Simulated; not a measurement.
# Sr, a composed functional: a self-consistent calculation at fixed positions

Program: an electronic-structure code (development build), plane waves with its own PAW datasets. The system is an isolated atom, molecule or cluster in a periodic box.

## Input

Lengths are in Å, energies in eV and positions fractional. Keys for the starting density, mixing and convergence are left out.

```yaml
crystal:
  lattice:
    - [10.452609, 0.0, 0.0]
    - [0.0, 10.542495, 0.0]
    - [0.0, 0.0, 8.910567]
  atoms:
    - { symbol: Sr, position: [0.476225, 0.610447, 0.127444] }
kpoints:
  mp_grid: { grid: [1, 1, 1], shift: [0.0, 0.0, 0.0] }
magnetization:
  spin_polarized: false
scf:
  occupations: { method: cold, width: 0.1147 }
  lower_state_search: "off"
hamiltonian:
  pseudopotentials: { kind: paw }
  xc:
    exchange: { pbe: { weight: 1.0, kappa: 0.916, mu: 0.1341 } }
    correlation: pbe
basis:
  ecutwfc: 420
```

## Result

- Free energy: -3490.7684 eV per cell, -3490.7684 eV per atom (its zero depends on the PAW datasets)
- Energy extrapolated to zero smearing: -3490.7684 eV per cell
- Valence electrons: 10
- k-points at the start of the run: 1
- Spin: not polarised

Electrons near each atom are the smooth valence density's integral over a sphere (radii in Å: Sr 1.40). The spheres may overlap, only waves up to 11 Å⁻¹ are summed, and the values aren't ionic charges.

| Atom | Electrons |
|---|---|
| Sr 1 | 7.86 |

Long-wave Fourier components of the smooth valence density, as its integral over the cell times exp(-iG·r), in electrons:

| h k l | d, Å | Re | Im |
|---|---|---|---|
| 0 1 0 | 10.543 | -6.95 | 5.79 |
| 1 0 0 | 10.453 | -8.93 | -1.34 |
| 0 0 1 | 8.911 | 6.05 | -6.23 |
| 1 1 0 | 7.423 | 7.08 | -4.29 |
| 1 -1 0 | 7.423 | 5.50 | 6.18 |
| 0 1 1 | 6.805 | -0.61 | 7.97 |
| 0 1 -1 | 6.805 | -7.95 | -0.85 |
| 1 0 1 | 6.781 | -6.35 | 4.84 |
| 1 0 -1 | 6.781 | -4.64 | -6.50 |
| 1 1 1 | 5.703 | 1.66 | -7.23 |
| 1 1 -1 | 5.703 | 7.18 | 1.88 |
| 1 -1 1 | 5.703 | 7.41 | 0.32 |
| 1 -1 -1 | 5.703 | -0.54 | 7.40 |
| 0 2 0 | 5.271 | 1.30 | -7.03 |

This state isn't known to be the ground state.
